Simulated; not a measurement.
# Ce2O6Ge2, PBE: a self-consistent calculation at fixed positions

Program: an electronic-structure code (development build), plane waves with its own PAW datasets. The cell is a known structure type with other elements put in, at an estimated volume. It was generated, and needn't be a real material.

## Input

Lengths are in Å, energies in eV and positions fractional. Keys for the starting density, mixing and convergence are left out.

```yaml
crystal:
  lattice:
    - [2.72372848, 4.71763087, 0.0]
    - [-2.72372848, 4.71763087, 0.0]
    - [-2.72372848, 1.57253959, 5.98906543]
  atoms:
    - { symbol: Ce, position: [0.0, 0.0, 0.0] }
    - { symbol: Ce, position: [0.5, 0.0, 0.5] }
    - { symbol: O, position: [0.9713, 0.7787, 0.75] }
    - { symbol: O, position: [0.25, 0.2213, 0.75] }
    - { symbol: O, position: [0.5287, 0.5, 0.75] }
    - { symbol: O, position: [0.0287, 0.2213, 0.25] }
    - { symbol: O, position: [0.75, 0.7787, 0.25] }
    - { symbol: O, position: [0.4713, 0.5, 0.25] }
    - { symbol: Ge, position: [0.25, 0.5, 0.75] }
    - { symbol: Ge, position: [0.75, 0.5, 0.25] }
kpoints:
  mp_grid: { grid: [4, 4, 3], shift: [0.0, 0.0, 0.0] }
magnetization:
  spin_polarized: true
scf:
  occupations: { method: fermi_dirac }
hamiltonian:
  pseudopotentials: { kind: paw }
  xc: pbe
basis:
  ecutwfc: 420
```

## Result

- Free energy: -25143.0393 eV per cell, -2514.3039 eV per atom (its zero depends on the PAW datasets)
- Energy extrapolated to zero smearing: -25142.8389 eV per cell
- Valence electrons: 88
- k-points at the start of the run: 26 (the crystal's symmetry wasn't imposed)
- Spin: collinear
- Total spin moment of the cell: about 3.2 μB

Electrons near each atom are the smooth valence density's integral over a sphere (radii in Å: Ce 1.40, O 0.95, Ge 1.40). The spheres may overlap, only waves up to 11 Å⁻¹ are summed, and the values aren't ionic charges. The spin moments are the program's own, from other spheres that don't overlap.

| Atom | Electrons | Spin moment, μB |
|---|---|---|
| Ce 1 | 9.36 | 1.23 |
| Ce 2 | 9.36 | 1.23 |
| O 3 | 5.98 | 0.01 |
| O 4 | 5.98 | 0.01 |
| O 5 | 5.98 | 0.01 |
| O 6 | 5.98 | 0.01 |
| O 7 | 5.98 | 0.01 |
| O 8 | 5.98 | 0.01 |
| Ge 9 | 17.46 | 0.01 |
| Ge 10 | 17.46 | 0.01 |

Long-wave Fourier components of the smooth valence density, as its integral over the cell times exp(-iG·r), in electrons:

| h k l | d, Å | Re | Im |
|---|---|---|---|
| 0 1 0 | 4.177 | -14.7 | 0.00 |
| 1 0 -1 | 4.177 | -14.7 | 0.00 |
| 1 1 1 | 4.177 | -14.7 | 0.00 |
| 1 1 -1 | 3.253 | 36.6 | 0.00 |
| 1 0 1 | 3.253 | 36.6 | 0.00 |
| 0 1 2 | 3.253 | 36.6 | 0.00 |
| 0 0 2 | 2.994 | -36.9 | 0.00 |
| 1 -1 -1 | 2.724 | 15.0 | 0.00 |
| 1 2 1 | 2.724 | 15.0 | 0.00 |
| 2 1 0 | 2.724 | 15.0 | 0.00 |
| 1 -1 0 | 2.479 | 18.3 | 0.00 |
| 1 -1 -2 | 2.479 | -18.3 | 0.00 |
| 1 2 0 | 2.479 | -18.3 | 0.00 |
| 2 1 -1 | 2.479 | 18.3 | 0.00 |

This state isn't known to be the ground state. An open f shell has many self-consistent states, and a run often ends in a higher one.
